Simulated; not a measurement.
# Ag3BO3, r2SCAN: a self-consistent calculation at fixed positions

Program: an electronic-structure code (development build), plane waves with its own PAW datasets. The cell is strained, with displaced atoms. It was generated, and needn't be a real material.

## Input

Lengths are in Å, energies in eV and positions fractional. Keys for the starting density, mixing and convergence are left out.

```yaml
crystal:
  lattice:
    - [4.903593, 2.749628, 1.242627]
    - [-5.011165, 3.000637, 1.079034]
    - [0.163594, -5.733899, 1.119441]
  atoms:
    - { symbol: Ag, position: [0.486414, 0.494869, 0.020084] }
    - { symbol: Ag, position: [0.980618, 0.482722, 0.484006] }
    - { symbol: Ag, position: [0.485351, 0.986275, 0.450027] }
    - { symbol: B, position: [0.021634, 0.040296, 0.031536] }
    - { symbol: O, position: [0.851027, 0.12973, 0.99096] }
    - { symbol: O, position: [0.991621, 0.870757, 0.151544] }
    - { symbol: O, position: [0.17847, 0.011258, 0.887719] }
kpoints:
  mp_grid: { grid: [6, 6, 6], shift: [0.0, 0.0, 0.0] }
magnetization:
  spin_polarized: false
scf:
  occupations: { method: methfessel_paxton, width: 0.2288 }
  lower_state_search: "off"
hamiltonian:
  pseudopotentials: { kind: paw }
  xc: r2scan
basis:
  ecutwfc: 500
```

## Result

- Free energy: -24672.4387 eV per cell, -3524.6341 eV per atom (its zero depends on the PAW datasets)
- Energy extrapolated to zero smearing: -24672.4424 eV per cell
- Valence electrons: 78
- k-points at the start of the run: 112
- Spin: not polarised

Electrons near each atom are the smooth valence density's integral over a sphere (radii in Å: Ag 1.40, B 1.15, O 0.95). The spheres may overlap, only waves up to 11 Å⁻¹ are summed, and the values aren't ionic charges.

| Atom | Electrons |
|---|---|
| Ag 1 | 18.04 |
| Ag 2 | 18.11 |
| Ag 3 | 17.93 |
| B 4 | 4.96 |
| O 5 | 5.92 |
| O 6 | 5.75 |
| O 7 | 5.82 |

Long-wave Fourier components of the smooth valence density, as its integral over the cell times exp(-iG·r), in electrons:

| h k l | d, Å | Re | Im |
|---|---|---|---|
| 0 1 -1 | 5.075 | -7.16 | -1.48 |
| 1 -1 0 | 4.951 | -8.41 | -2.30 |
| 1 0 -1 | 4.856 | -9.02 | -3.61 |
| 1 0 0 | 3.221 | -2.47 | -1.08 |
| 0 0 1 | 3.182 | -0.40 | -7.81 |
| 0 1 0 | 3.177 | -0.83 | -1.36 |
| 1 -2 1 | 2.925 | -14.9 | 2.75 |
| 1 1 -2 | 2.867 | -14.2 | 8.81 |
| 2 -1 -1 | 2.800 | -14.1 | 2.10 |
| 1 -1 1 | 2.739 | 38.1 | 2.69 |
| 1 1 -1 | 2.700 | 37.2 | 2.97 |
| 1 -1 -1 | 2.618 | 37.0 | -1.30 |
| 0 2 -2 | 2.537 | 28.0 | -10.7 |
| 2 -2 0 | 2.475 | 27.7 | -6.84 |

This state isn't known to be the ground state.
